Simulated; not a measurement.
# Si2CaCu2, PBE0: a self-consistent calculation at fixed positions

Program: an electronic-structure code (development build), plane waves with its own PAW datasets. The cell is strained, with displaced atoms. It was generated, and needn't be a real material.

## Input

Lengths are in Å, energies in eV and positions fractional. Keys for the starting density, mixing and convergence are left out.

```yaml
crystal:
  lattice:
    - [-0.013166, 4.016063, -0.015414]
    - [4.037979, -0.013166, -0.038249]
    - [2.059744, 2.020526, -5.039466]
  atoms:
    - { symbol: Si, position: [0.407884, 0.417457, 0.211228] }
    - { symbol: Si, position: [0.601895, 0.626082, 0.793667] }
    - { symbol: Ca, position: [0.935088, 0.983057, 0.033924] }
    - { symbol: Cu, position: [0.73303, 0.235854, 0.507102] }
    - { symbol: Cu, position: [0.244411, 0.748754, 0.529606] }
kpoints:
  mp_grid: { grid: [3, 3, 2], shift: [0, 0, 0] }
magnetization:
  spin_polarized: false
scf:
  occupations: { method: fermi_dirac }
hamiltonian:
  pseudopotentials: { kind: paw }
  xc: pbe0
basis:
  ecutwfc: 420
```

## Result

The hybrid ran on the mesh above. Its free energy and density were then corrected to a 5×5×4 mesh, by adding the change that a PBE run showed between the two meshes.

- Free energy: -16340.5033 eV per cell, -3268.1007 eV per atom (its zero depends on the PAW datasets)
- Valence electrons: 56
- k-points at the start of the run: 10
- Spin: not polarised

Electrons near each atom are the smooth valence density's integral over a sphere (radii in Å: Si 1.40, Ca 1.40, Cu 1.40). The spheres may overlap, only waves up to 11 Å⁻¹ are summed, and the values aren't ionic charges.

| Atom | Electrons |
|---|---|
| Si 1 | 3.66 |
| Si 2 | 3.71 |
| Ca 3 | 8.57 |
| Cu 4 | 18.63 |
| Cu 5 | 18.62 |

Long-wave Fourier components of the smooth valence density, as its integral over the cell times exp(-iG·r), in electrons:

| h k l | d, Å | Re | Im |
|---|---|---|---|
| 0 0 1 | 5.012 | -25.0 | 2.26 |
| 0 1 1 | 3.770 | 0.20 | -0.02 |
| 1 0 1 | 3.738 | 7.12 | 1.29 |
| 0 1 0 | 3.721 | 5.04 | 1.17 |
| 1 0 0 | 3.718 | 1.98 | 2.65 |
| 1 -1 0 | 2.857 | -21.6 | 1.15 |
| 1 1 1 | 2.838 | -21.3 | 1.08 |
| 0 1 2 | 2.598 | 9.91 | -2.52 |
| 1 0 2 | 2.578 | 0.58 | 0.64 |
| 1 0 -1 | 2.559 | 3.31 | 2.62 |
| 0 1 -1 | 2.550 | 5.73 | 1.59 |
| 0 0 2 | 2.506 | 29.1 | -7.98 |
| 1 -1 -1 | 2.490 | 30.6 | 5.97 |
| 1 1 2 | 2.490 | 30.6 | -2.52 |

This state isn't known to be the ground state.
